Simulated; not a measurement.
# Ba2Ag2Tl2, r2SCAN: a self-consistent calculation at fixed positions

Program: an electronic-structure code (development build), plane waves with its own PAW datasets. The cell is a known structure type with other elements put in, then strained and with its atoms displaced. It was generated, and needn't be a real material.

## Input

Lengths are in Å, energies in eV and positions fractional. Keys for the starting density, mixing and convergence are left out.

```yaml
crystal:
  lattice:
    - [4.779896, 0.026333, 0.074526]
    - [-2.367143, 4.270297, -0.059339]
    - [0.1376, -0.047065, 8.960791]
  atoms:
    - { symbol: Ba, position: [0.004953, 0.980605, 0.004926] }
    - { symbol: Ba, position: [0.990394, 0.00174, 0.501168] }
    - { symbol: Ag, position: [0.338586, 0.657905, 0.258447] }
    - { symbol: Ag, position: [0.65868, 0.331268, 0.745017] }
    - { symbol: Tl, position: [0.317489, 0.655625, 0.753932] }
    - { symbol: Tl, position: [0.665532, 0.326682, 0.247437] }
kpoints:
  mp_grid: { grid: [4, 4, 2], shift: [0.5, 0.5, 0.5] }
magnetization:
  spin_polarized: false
scf:
  occupations: { method: fermi_dirac, width: 0.0931 }
  lower_state_search: "off"
hamiltonian:
  pseudopotentials: { kind: paw }
  xc: r2scan
basis:
  ecutwfc: 500
```

## Result

- Free energy: -50055.7460 eV per cell, -8342.6243 eV per atom (its zero depends on the PAW datasets)
- Energy extrapolated to zero smearing: -50055.6686 eV per cell
- Valence electrons: 84
- k-points at the start of the run: 16
- Spin: not polarised

Electrons near each atom are the smooth valence density's integral over a sphere (radii in Å: Ba 1.40, Ag 1.40, Tl 1.40). The spheres may overlap, only waves up to 11 Å⁻¹ are summed, and the values aren't ionic charges.

| Atom | Electrons |
|---|---|
| Ba 1 | 7.36 |
| Ba 2 | 7.36 |
| Ag 3 | 18.13 |
| Ag 4 | 18.12 |
| Tl 5 | 11.42 |
| Tl 6 | 11.43 |

Long-wave Fourier components of the smooth valence density, as its integral over the cell times exp(-iG·r), in electrons:

| h k l | d, Å | Re | Im |
|---|---|---|---|
| 0 0 1 | 8.957 | -1.04 | -0.19 |
| 0 0 2 | 4.479 | -38.9 | 0.40 |
| 0 1 0 | 4.283 | -14.4 | -0.46 |
| 1 0 0 | 4.193 | -13.9 | -0.43 |
| 1 -1 0 | 4.153 | -12.5 | -0.08 |
| 0 1 -1 | 3.880 | -9.82 | 0.55 |
| 0 1 1 | 3.848 | 10.7 | 0.36 |
| 1 0 1 | 3.830 | -8.91 | 0.24 |
| 1 -1 1 | 3.815 | 11.8 | -2.07 |
| 1 0 -1 | 3.765 | 9.90 | -0.72 |
| 1 -1 -1 | 3.723 | -11.2 | -0.54 |
| 0 1 -2 | 3.112 | 30.2 | 2.02 |
| 1 -1 2 | 3.095 | 23.6 | -1.08 |
| 1 0 2 | 3.095 | 29.9 | -0.06 |

This state isn't known to be the ground state.
